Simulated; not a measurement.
# H6CsBe2, PBE: a self-consistent calculation at fixed positions

Program: an electronic-structure code (development build), plane waves with its own PAW datasets. The cell is a crystal's, with a point defect. It was generated, and needn't be a real material.

## Input

Lengths are in Å, energies in eV and positions fractional. Keys for the starting density, mixing and convergence are left out.

```yaml
crystal:
  lattice:
    - [5.274163, 0.006347, -0.013455]
    - [0.007392, 6.130923, 0.00094]
    - [-2.524236, -0.001832, 7.737362]
  atoms:
    - { symbol: H, position: [0.900668, 0.242224, 0.635444] }
    - { symbol: H, position: [0.068096, 0.754702, 0.355878] }
    - { symbol: Cs, position: [0.819765, 0.246534, 0.239257] }
    - { symbol: H, position: [0.738174, 0.446298, 0.863168] }
    - { symbol: H, position: [0.320027, 0.992396, 0.169803] }
    - { symbol: H, position: [0.306647, 0.551986, 0.175715] }
    - { symbol: H, position: [0.686991, 0.073216, 0.835846] }
    - { symbol: Be, position: [0.769784, 0.278331, 0.752228] }
    - { symbol: Be, position: [0.248527, 0.757708, 0.227151] }
kpoints:
  mp_grid: { grid: [4, 3, 3], shift: [0.0, 0.0, 0.5] }
magnetization:
  spin_polarized: false
scf:
  occupations: { method: fermi_dirac, width: 0.0241 }
hamiltonian:
  pseudopotentials: { kind: paw }
  xc: pbe
total_charge: -1
basis:
  ecutwfc: 420
```

## Result

- Free energy: -5950.4962 eV per cell, -661.1662 eV per atom (its zero depends on the PAW datasets)
- Energy extrapolated to zero smearing: -5950.4962 eV per cell
- Valence electrons: 20
- k-points at the start of the run: 19
- Spin: not polarised

Electrons near each atom are the smooth valence density's integral over a sphere (radii in Å: H 0.66, Cs 1.40, Be 1.31). The spheres may overlap, only waves up to 11 Å⁻¹ are summed, and the values aren't ionic charges.

| Atom | Electrons |
|---|---|
| H 1 | 0.71 |
| H 2 | 0.64 |
| Cs 3 | 6.70 |
| H 4 | 0.69 |
| H 5 | 0.65 |
| H 6 | 0.70 |
| H 7 | 0.65 |
| Be 8 | 2.15 |
| Be 9 | 1.90 |

Long-wave Fourier components of the smooth valence density, as its integral over the cell times exp(-iG·r), in electrons:

| h k l | d, Å | Re | Im |
|---|---|---|---|
| 0 0 1 | 7.731 | 1.68 | -7.31 |
| 0 1 0 | 6.131 | 0.10 | -6.94 |
| 1 0 0 | 5.010 | 3.17 | 5.57 |
| 1 0 -1 | 4.973 | -0.44 | 2.49 |
| 0 1 1 | 4.804 | -1.01 | -0.80 |
| 0 1 -1 | 4.803 | 0.70 | -0.17 |
| 1 1 0 | 3.884 | 7.52 | -2.12 |
| 1 -1 0 | 3.875 | -8.14 | 1.69 |
| 1 1 -1 | 3.866 | 0.77 | 3.60 |
| 0 0 2 | 3.865 | -8.31 | -0.56 |
| 1 -1 -1 | 3.858 | -1.51 | -3.53 |
| 1 0 1 | 3.708 | -3.08 | -1.25 |
| 1 0 -2 | 3.664 | 0.24 | -3.39 |
| 0 1 2 | 3.270 | -1.22 | 3.17 |

This state isn't known to be the ground state.
